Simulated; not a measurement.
# HoRu2Ga2, r2SCAN: a self-consistent calculation at fixed positions

Program: an electronic-structure code (development build), plane waves with its own PAW datasets. The cell is a known structure type with other elements put in, then strained and with its atoms displaced. It was generated, and needn't be a real material.

## Input

Lengths are in Å, energies in eV and positions fractional. Keys for the starting density, mixing and convergence are left out.

```yaml
crystal:
  lattice:
    - [-0.026146, 4.09576, 0.010403]
    - [4.2405, -0.026146, -0.01795]
    - [2.129341, 2.021962, -5.086118]
  atoms:
    - { symbol: Ho, position: [0.973567, 0.978312, 0.006017] }
    - { symbol: Ru, position: [0.741516, 0.250253, 0.505071] }
    - { symbol: Ru, position: [0.242905, 0.740742, 0.52439] }
    - { symbol: Ga, position: [0.407201, 0.337974, 0.250688] }
    - { symbol: Ga, position: [0.646704, 0.621428, 0.746133] }
kpoints:
  mp_grid: { grid: [5, 5, 4], shift: [0.5, 0.0, 0.5] }
magnetization:
  spin_polarized: false
scf:
  occupations: { method: fermi_dirac }
  lower_state_search: standard
hamiltonian:
  pseudopotentials: { kind: paw }
  xc: r2scan
basis:
  ecutwfc: 500
```

## Result

- Free energy: -30691.4011 eV per cell, -6138.2802 eV per atom (its zero depends on the PAW datasets)
- Energy extrapolated to zero smearing: -30691.1709 eV per cell
- Valence electrons: 79
- k-points at the start of the run: 50
- Spin: not polarised

Electrons near each atom are the smooth valence density's integral over a sphere (radii in Å: Ho 1.40, Ru 1.40, Ga 1.40). The spheres may overlap, only waves up to 11 Å⁻¹ are summed, and the values aren't ionic charges.

| Atom | Electrons |
|---|---|
| Ho 1 | 18.83 |
| Ru 2 | 15.33 |
| Ru 3 | 15.33 |
| Ga 4 | 12.64 |
| Ga 5 | 12.80 |

Long-wave Fourier components of the smooth valence density, as its integral over the cell times exp(-iG·r), in electrons:

| h k l | d, Å | Re | Im |
|---|---|---|---|
| 0 0 1 | 5.082 | -9.40 | 1.81 |
| 0 1 1 | 3.925 | -0.81 | -0.57 |
| 0 1 0 | 3.901 | 1.99 | 0.47 |
| 1 0 0 | 3.805 | 0.53 | 5.10 |
| 1 0 1 | 3.792 | 3.36 | 4.12 |
| 1 -1 0 | 2.964 | 11.4 | -5.30 |
| 1 1 1 | 2.928 | 11.9 | 3.20 |
| 0 1 2 | 2.658 | 24.8 | 2.12 |
| 0 1 -1 | 2.636 | 26.8 | 3.87 |
| 1 0 -1 | 2.617 | 22.5 | 0.27 |
| 1 0 2 | 2.604 | 22.5 | -0.48 |
| 1 -1 -1 | 2.571 | 30.3 | 2.07 |
| 1 -1 1 | 2.550 | 25.7 | -0.52 |
| 0 0 2 | 2.541 | 11.1 | -4.20 |

This state isn't known to be the ground state.
